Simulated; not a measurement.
# Ce2Ir4, HSE06: a self-consistent calculation at fixed positions

Program: an electronic-structure code (development build), plane waves with its own PAW datasets. The cell is a known structure type with other elements put in, then strained and with its atoms displaced. It was generated, and needn't be a real material.

## Input

Lengths are in Å, energies in eV and positions fractional. Keys for the starting density, mixing and convergence are left out.

```yaml
crystal:
  lattice:
    - [0.022654, 3.705579, 3.998322]
    - [3.932583, 0.067758, 3.953218]
    - [4.030296, 3.758188, -0.029955]
  atoms:
    - { symbol: Ce, position: [0.002482, 0.970153, 0.038309] }
    - { symbol: Ce, position: [0.223668, 0.269605, 0.254015] }
    - { symbol: Ir, position: [0.635052, 0.616443, 0.65144] }
    - { symbol: Ir, position: [0.163864, 0.601171, 0.628814] }
    - { symbol: Ir, position: [0.613747, 0.601372, 0.1493] }
    - { symbol: Ir, position: [0.595083, 0.132166, 0.637905] }
kpoints:
  mp_grid: { grid: [2, 3, 2], shift: [0, 0, 0] }
magnetization:
  spin_polarized: false
scf:
  occupations: { method: fermi_dirac, width: 0.0372 }
hamiltonian:
  pseudopotentials: { kind: paw }
  xc: hse06
basis:
  ecutwfc: 420
```

## Result

The hybrid ran on the mesh above. Its free energy and density were then corrected to a 4×4×4 mesh, by adding the change that a PBE run showed between the two meshes.

- Free energy: -60908.2785 eV per cell, -10151.3798 eV per atom (its zero depends on the PAW datasets)
- Valence electrons: 92
- k-points at the start of the run: 8
- Spin: not polarised

Electrons near each atom are the smooth valence density's integral over a sphere (radii in Å: Ce 1.40, Ir 1.40). The spheres may overlap, only waves up to 11 Å⁻¹ are summed, and the values aren't ionic charges.

| Atom | Electrons |
|---|---|
| Ce 1 | 9.28 |
| Ce 2 | 9.29 |
| Ir 3 | 16.01 |
| Ir 4 | 16.13 |
| Ir 5 | 16.06 |
| Ir 6 | 16.11 |

Long-wave Fourier components of the smooth valence density, as the integral over the cell of the density times exp(-iG·r), in electrons:

| h k l | d, Å | Re | Im |
|---|---|---|---|
| 0 0 1 | 4.548 | -10.6 | 10.6 |
| 1 1 1 | 4.506 | -9.75 | -13.6 |
| 1 0 0 | 4.463 | -14.2 | 7.29 |
| 0 1 0 | 4.398 | -15.8 | 8.83 |
| 1 1 0 | 3.990 | 1.91 | 0.99 |
| 0 1 1 | 3.968 | 1.83 | 0.72 |
| 1 0 1 | 3.697 | 2.52 | -2.52 |
| 1 0 -1 | 2.841 | 7.73 | 5.10 |
| 1 2 1 | 2.787 | 7.26 | 3.25 |
| 1 1 2 | 2.748 | 7.58 | 1.21 |
| 2 1 1 | 2.718 | 7.55 | 9.14 |
| 0 1 -1 | 2.706 | 6.75 | 1.65 |
| 1 -1 0 | 2.663 | 7.40 | -0.08 |
| 0 1 2 | 2.411 | 14.5 | 12.0 |

This state isn't known to be the ground state. Spin polarisation was switched off, and a magnetic state may lie much lower.
